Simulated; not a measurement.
# Na5ReO6, r2SCAN: a self-consistent calculation at fixed positions

Program: an electronic-structure code (development build), plane waves with its own PAW datasets. The cell is disordered. It was generated, and needn't be a real material.

## Input

Lengths are in Å, energies in eV and positions fractional. Keys for the starting density, mixing and convergence are left out.

```yaml
crystal:
  lattice:
    - [5.470466, 0.106061, -0.767474]
    - [0.374238, 5.711604, 0.44564]
    - [-0.233315, 0.360123, 4.314729]
  atoms:
    - { symbol: Na, position: [0.622317, 0.230463, 0.916448] }
    - { symbol: Na, position: [0.101066, 0.167621, 0.581294] }
    - { symbol: Na, position: [0.318733, 0.958969, 0.175525] }
    - { symbol: Na, position: [0.697752, 0.796679, 0.771763] }
    - { symbol: Na, position: [0.279453, 0.588309, 0.600014] }
    - { symbol: Re, position: [0.028211, 0.429643, 0.018736] }
    - { symbol: O, position: [0.750459, 0.365585, 0.500878] }
    - { symbol: O, position: [0.576282, 0.651388, 0.360357] }
    - { symbol: O, position: [0.664323, 0.11876, 0.425177] }
    - { symbol: O, position: [0.008323, 0.750833, 0.160264] }
    - { symbol: O, position: [0.519582, 0.555298, 0.051382] }
    - { symbol: O, position: [0.081257, 0.821713, 0.819522] }
kpoints:
  mp_grid: { grid: [4, 3, 4], shift: [0.5, 0.5, 0.5] }
magnetization:
  spin_polarized: false
scf:
  occupations: { method: fermi_dirac }
  lower_state_search: "off"
hamiltonian:
  pseudopotentials: { kind: paw }
  xc: r2scan
basis:
  ecutwfc: 500
```

## Result

- Free energy: -21716.3093 eV per cell, -1809.6924 eV per atom (its zero depends on the PAW datasets)
- Energy extrapolated to zero smearing: -21716.2145 eV per cell
- Valence electrons: 96
- k-points at the start of the run: 24
- Spin: not polarised

Electrons near each atom are the smooth valence density's integral over a sphere (radii in Å: Na 1.40, Re 1.40, O 0.95). The spheres may overlap, only waves up to 11 Å⁻¹ are summed, and the values aren't ionic charges.

| Atom | Electrons |
|---|---|
| Na 1 | 8.86 |
| Na 2 | 8.86 |
| Na 3 | 8.81 |
| Na 4 | 9.03 |
| Na 5 | 8.98 |
| Re 6 | 13.53 |
| O 7 | 5.53 |
| O 8 | 5.66 |
| O 9 | 5.61 |
| O 10 | 5.62 |
| O 11 | 5.64 |
| O 12 | 5.64 |

Long-wave Fourier components of the smooth valence density, as the integral over the cell of the density times exp(-iG·r), in electrons:

| h k l | d, Å | Re | Im |
|---|---|---|---|
| 0 1 0 | 5.639 | -8.57 | 2.60 |
| 1 0 0 | 5.394 | 2.54 | 1.60 |
| 0 0 1 | 4.192 | 5.78 | 3.65 |
| 1 1 0 | 4.122 | 4.10 | -3.94 |
| 1 -1 0 | 3.707 | -7.96 | 1.44 |
| 1 0 -1 | 3.696 | 7.63 | -5.43 |
| 0 1 1 | 3.685 | -3.74 | 2.96 |
| 1 -1 -1 | 3.213 | 0.73 | -17.6 |
| 0 1 -1 | 3.115 | -4.35 | 4.57 |
| 1 0 1 | 3.024 | -0.24 | 3.90 |
| 1 1 -1 | 2.983 | 1.00 | 3.61 |
| 1 1 1 | 2.897 | -16.1 | 5.10 |
| 0 2 0 | 2.819 | -6.87 | -3.54 |
| 2 0 0 | 2.697 | 0.12 | -23.5 |

This state isn't known to be the ground state.
